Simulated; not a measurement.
# Tm4Co8, PBE: a self-consistent calculation at fixed positions

Program: an electronic-structure code (development build), plane waves with its own PAW datasets. The cell is disordered. It was generated, and needn't be a real material.

## Input

Lengths are in Å, energies in eV and positions fractional. Keys for the starting density, mixing and convergence are left out.

```yaml
crystal:
  lattice:
    - [6.268037, -0.800145, -1.869925]
    - [-0.275929, 6.636005, -0.340331]
    - [-0.120657, 0.831713, 5.003149]
  atoms:
    - { symbol: Tm, position: [0.176287, 0.063789, 0.258528] }
    - { symbol: Tm, position: [0.108609, 0.580966, 0.825482] }
    - { symbol: Tm, position: [0.739114, 0.235092, 0.751888] }
    - { symbol: Tm, position: [0.521468, 0.382573, 0.136218] }
    - { symbol: Co, position: [0.94512, 0.352585, 0.292318] }
    - { symbol: Co, position: [0.484092, 0.764543, 0.230524] }
    - { symbol: Co, position: [0.452962, 0.85855, 0.738905] }
    - { symbol: Co, position: [0.176381, 0.208458, 0.73482] }
    - { symbol: Co, position: [0.804825, 0.706495, 0.073456] }
    - { symbol: Co, position: [0.162404, 0.662035, 0.335631] }
    - { symbol: Co, position: [0.803795, 0.867413, 0.640411] }
    - { symbol: Co, position: [0.474843, 0.529485, 0.605439] }
kpoints:
  mp_grid: { grid: [3, 3, 4], shift: [0.5, 0.5, 0.5] }
magnetization:
  spin_polarized: false
scf:
  occupations: { method: fermi_dirac }
  lower_state_search: "off"
hamiltonian:
  pseudopotentials: { kind: paw }
  xc: pbe
basis:
  ecutwfc: 420
```

## Result

- Free energy: -92648.8972 eV per cell, -7720.7414 eV per atom (its zero depends on the PAW datasets)
- Energy extrapolated to zero smearing: -92647.8425 eV per cell
- Valence electrons: 228
- k-points at the start of the run: 18
- Spin: not polarised

Electrons near each atom are the smooth valence density's integral over a sphere (radii in Å: Tm 1.40, Co 1.39). The spheres may overlap, only waves up to 11 Å⁻¹ are summed, and the values aren't ionic charges.

| Atom | Electrons |
|---|---|
| Tm 1 | 21.05 |
| Tm 2 | 21.13 |
| Tm 3 | 21.06 |
| Tm 4 | 21.23 |
| Co 5 | 16.72 |
| Co 6 | 16.70 |
| Co 7 | 16.57 |
| Co 8 | 16.56 |
| Co 9 | 16.62 |
| Co 10 | 17.02 |
| Co 11 | 16.45 |
| Co 12 | 16.77 |

Long-wave Fourier components of the smooth valence density, as its integral over the cell times exp(-iG·r), in electrons:

| h k l | d, Å | Re | Im |
|---|---|---|---|
| 0 1 0 | 6.562 | -24.1 | 10.8 |
| 1 0 0 | 6.196 | -2.24 | -9.29 |
| 1 -1 0 | 4.792 | 0.78 | 13.0 |
| 0 0 1 | 4.790 | 0.58 | 4.44 |
| 1 0 -1 | 4.533 | 14.1 | 12.1 |
| 1 1 0 | 4.264 | 7.15 | -12.8 |
| 1 -1 -1 | 4.028 | 25.4 | -8.06 |
| 0 1 1 | 4.008 | -3.66 | 6.35 |
| 0 1 -1 | 3.744 | -16.2 | -8.67 |
| 1 1 -1 | 3.489 | 16.3 | 13.2 |
| 1 0 1 | 3.322 | -16.1 | 5.42 |
| 0 2 0 | 3.281 | -31.2 | -1.45 |
| 2 0 0 | 3.098 | 4.99 | -18.8 |
| 2 0 -1 | 3.074 | 3.01 | 19.1 |

This state isn't known to be the ground state.
